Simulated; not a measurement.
# CoO3Ca2, PBE: a self-consistent calculation at fixed positions

Program: an electronic-structure code (development build), plane waves with its own PAW datasets. The cell is strained, with displaced atoms. It was generated, and needn't be a real material.

## Input

Lengths are in Å, energies in eV and positions fractional. Keys for the starting density, mixing and convergence are left out.

```yaml
crystal:
  lattice:
    - [2.309417, 2.26733, -0.025712]
    - [2.382863, -2.345218, -0.008887]
    - [1.567221, 0.014883, -10.49556]
  atoms:
    - { symbol: Co, position: [0.680951, 0.717381, 0.497551] }
    - { symbol: O, position: [0.161176, 0.171322, 0.503945] }
    - { symbol: O, position: [0.885995, 0.844198, 0.327607] }
    - { symbol: Ca, position: [0.344366, 0.218688, 0.267997] }
    - { symbol: Ca, position: [0.193356, 0.230117, 0.707832] }
    - { symbol: O, position: [0.695818, 0.646071, 0.660942] }
kpoints:
  mp_grid: { grid: [6, 5, 2], shift: [0.5, 0.5, 0.0] }
magnetization:
  spin_polarized: true
scf:
  occupations: { method: fermi_dirac }
hamiltonian:
  pseudopotentials: { kind: paw }
  xc: pbe
basis:
  ecutwfc: 420
```

## Result

- Free energy: -10464.1846 eV per cell, -1744.0308 eV per atom (its zero depends on the PAW datasets)
- Energy extrapolated to zero smearing: -10464.1120 eV per cell
- Valence electrons: 55
- k-points at the start of the run: 30
- Spin: collinear
- Total spin moment of the cell: about 2.6 μB

Electrons near each atom are the smooth valence density's integral over a sphere (radii in Å: Co 1.39, O 0.95, Ca 1.40). The spheres may overlap, only waves up to 11 Å⁻¹ are summed, and the values aren't ionic charges. The spin moments are the program's own, from other spheres that don't overlap.

| Atom | Electrons | Spin moment, μB |
|---|---|---|
| Co 1 | 17.13 | 1.91 |
| O 2 | 5.57 | 0.18 |
| O 3 | 5.74 | 0.06 |
| Ca 4 | 8.85 | 0.00 |
| Ca 5 | 8.82 | 0.01 |
| O 6 | 5.79 | 0.08 |

Long-wave Fourier components of the smooth valence density, as its integral over the cell times exp(-iG·r), in electrons:

| h k l | d, Å | Re | Im |
|---|---|---|---|
| 0 0 1 | 10.483 | -31.8 | -0.59 |
| 0 0 2 | 5.242 | 0.63 | -2.43 |
| 0 0 3 | 3.494 | -1.40 | 2.42 |
| 0 1 0 | 3.324 | 1.35 | 4.29 |
| 0 1 1 | 3.270 | 0.83 | -15.3 |
| 1 0 0 | 3.215 | -2.16 | 4.72 |
| 1 0 1 | 3.176 | 1.64 | -8.48 |
| 0 1 -1 | 3.076 | -0.15 | -4.74 |
| 1 0 -1 | 2.981 | 2.15 | -9.92 |
| 0 1 2 | 2.952 | -4.29 | 18.8 |
| 1 0 2 | 2.890 | -3.46 | 14.8 |
| 0 1 -2 | 2.682 | -0.29 | 9.79 |
| 0 0 4 | 2.621 | 18.8 | 1.96 |
| 1 0 -2 | 2.612 | -1.96 | 9.90 |

This state isn't known to be the ground state.
